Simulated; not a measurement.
# Cu2La2Se2O2, LDA: a self-consistent calculation at fixed positions

Program: an electronic-structure code (development build), plane waves with its own PAW datasets. The cell is strained, with displaced atoms. It was generated, and needn't be a real material.

## Input

Lengths are in Å, energies in eV and positions fractional. Keys for the starting density, mixing and convergence are left out.

```yaml
crystal:
  lattice:
    - [4.028467, 0.003242, 0.008686]
    - [0.003242, 4.025239, 0.002235]
    - [0.018788, 0.004834, 8.764927]
  atoms:
    - { symbol: Cu, position: [0.261225, 0.748602, 0.516441] }
    - { symbol: Cu, position: [0.763175, 0.216776, 0.49851] }
    - { symbol: La, position: [0.272513, 0.236252, 0.152023] }
    - { symbol: La, position: [0.73112, 0.778386, 0.840322] }
    - { symbol: Se, position: [0.24996, 0.222129, 0.670507] }
    - { symbol: Se, position: [0.773263, 0.742012, 0.319977] }
    - { symbol: O, position: [0.237791, 0.777422, 0.004038] }
    - { symbol: O, position: [0.713847, 0.226465, 0.995165] }
kpoints:
  mp_grid: { grid: [5, 5, 2], shift: [0.5, 0.5, 0.5] }
magnetization:
  spin_polarized: false
scf:
  occupations: { method: fermi_dirac }
  lower_state_search: "off"
hamiltonian:
  pseudopotentials: { kind: paw }
  xc: lda
basis:
  ecutwfc: 420
```

## Result

- Free energy: -37151.3257 eV per cell, -4643.9157 eV per atom (its zero depends on the PAW datasets)
- Energy extrapolated to zero smearing: -37151.3257 eV per cell
- Valence electrons: 104
- k-points at the start of the run: 25
- Spin: not polarised

Electrons near each atom are the smooth valence density's integral over a sphere (radii in Å: Cu 1.40, La 1.40, Se 1.40, O 0.95). The spheres may overlap, only waves up to 11 Å⁻¹ are summed, and the values aren't ionic charges.

| Atom | Electrons |
|---|---|
| Cu 1 | 18.54 |
| Cu 2 | 18.51 |
| La 3 | 8.36 |
| La 4 | 8.26 |
| Se 5 | 15.23 |
| Se 6 | 15.13 |
| O 7 | 5.64 |
| O 8 | 5.66 |

Long-wave Fourier components of the smooth valence density, as its integral over the cell times exp(-iG·r), in electrons:

| h k l | d, Å | Re | Im |
|---|---|---|---|
| 0 0 1 | 8.765 | -27.9 | 1.57 |
| 0 0 2 | 4.382 | 23.1 | -4.21 |
| 1 0 0 | 4.028 | -0.29 | -0.25 |
| 0 1 0 | 4.025 | 8.09 | 0.46 |
| 1 0 1 | 3.666 | 11.8 | -1.42 |
| 0 1 1 | 3.659 | 9.75 | 2.85 |
| 0 1 -1 | 3.656 | -12.8 | -2.80 |
| 1 0 -1 | 3.654 | -16.8 | 1.99 |
| 1 0 2 | 2.972 | -29.5 | 0.34 |
| 0 1 2 | 2.966 | -17.5 | -3.06 |
| 0 1 -2 | 2.963 | 24.0 | 0.15 |
| 1 0 -2 | 2.959 | 27.2 | -2.58 |
| 0 0 3 | 2.922 | -5.68 | 5.44 |
| 1 1 0 | 2.850 | 8.53 | 1.69 |

This state isn't known to be the ground state.
